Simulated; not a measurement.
# Ge4Cd4Ba2, PBE: a self-consistent calculation at fixed positions

Program: an electronic-structure code (development build), plane waves with its own PAW datasets. The cell is a crystal's, with a point defect. It was generated, and needn't be a real material.

## Input

Lengths are in Å, energies in eV and positions fractional. Keys for the starting density, mixing and convergence are left out.

```yaml
crystal:
  lattice:
    - [-2.468686, 7.110089, 5.930012]
    - [4.769746, -0.019435, -0.044703]
    - [2.429816, 2.330989, -5.898014]
  atoms:
    - { symbol: Ge, position: [0.197177, 0.391712, 0.422131] }
    - { symbol: Cd, position: [0.702605, 0.386835, 0.936395] }
    - { symbol: Ge, position: [0.303467, 0.620254, 0.08038] }
    - { symbol: Ge, position: [0.811886, 0.608291, 0.581535] }
    - { symbol: Ge, position: [0.376537, 0.252154, 0.872431] }
    - { symbol: Cd, position: [0.879134, 0.260854, 0.381427] }
    - { symbol: Cd, position: [0.122255, 0.744393, 0.611676] }
    - { symbol: Cd, position: [0.62063, 0.759811, 0.122418] }
    - { symbol: Ba, position: [0.001248, 0.000291, 0.002427] }
    - { symbol: Ba, position: [0.506263, 0.990693, 0.51258] }
kpoints:
  mp_grid: { grid: [2, 4, 3], shift: [0.5, 0.0, 0.0] }
magnetization:
  spin_polarized: false
scf:
  occupations: { method: fermi_dirac }
  lower_state_search: "off"
hamiltonian:
  pseudopotentials: { kind: paw }
  xc: pbe
basis:
  ecutwfc: 420
```

## Result

- Free energy: -62099.9481 eV per cell, -6209.9948 eV per atom (its zero depends on the PAW datasets)
- Energy extrapolated to zero smearing: -62099.8779 eV per cell
- Valence electrons: 156
- k-points at the start of the run: 12
- Spin: not polarised

Electrons near each atom are the smooth valence density's integral over a sphere (radii in Å: Ge 1.40, Cd 1.40, Ba 1.40). The spheres may overlap, only waves up to 11 Å⁻¹ are summed, and the values aren't ionic charges.

| Atom | Electrons |
|---|---|
| Ge 1 | 12.83 |
| Cd 2 | 18.82 |
| Ge 3 | 12.76 |
| Ge 4 | 12.85 |
| Ge 5 | 12.65 |
| Cd 6 | 18.74 |
| Cd 7 | 18.70 |
| Cd 8 | 18.74 |
| Ba 9 | 7.37 |
| Ba 10 | 7.38 |

Long-wave Fourier components of the smooth valence density, as its integral over the cell times exp(-iG·r), in electrons:

| h k l | d, Å | Re | Im |
|---|---|---|---|
| 1 0 0 | 8.782 | 3.58 | 9.26 |
| 0 0 1 | 6.014 | 0.25 | -2.40 |
| 1 0 -1 | 5.883 | -44.0 | 6.72 |
| 1 -1 -1 | 4.449 | -24.9 | 0.74 |
| 0 1 0 | 4.391 | -28.2 | 2.44 |
| 2 0 0 | 4.391 | -26.0 | -6.38 |
| 1 0 1 | 4.371 | -28.6 | 9.53 |
| 2 0 -1 | 4.223 | -7.01 | -4.83 |
| 1 -1 0 | 4.188 | -8.96 | 0.02 |
| 0 1 1 | 4.186 | -2.09 | -0.92 |
| 2 -1 -1 | 3.782 | 8.85 | -4.78 |
| 1 1 0 | 3.711 | 5.12 | -5.81 |
| 2 -1 0 | 3.369 | -0.30 | -4.47 |
| 1 1 1 | 3.341 | -0.22 | -3.46 |

This state isn't known to be the ground state.
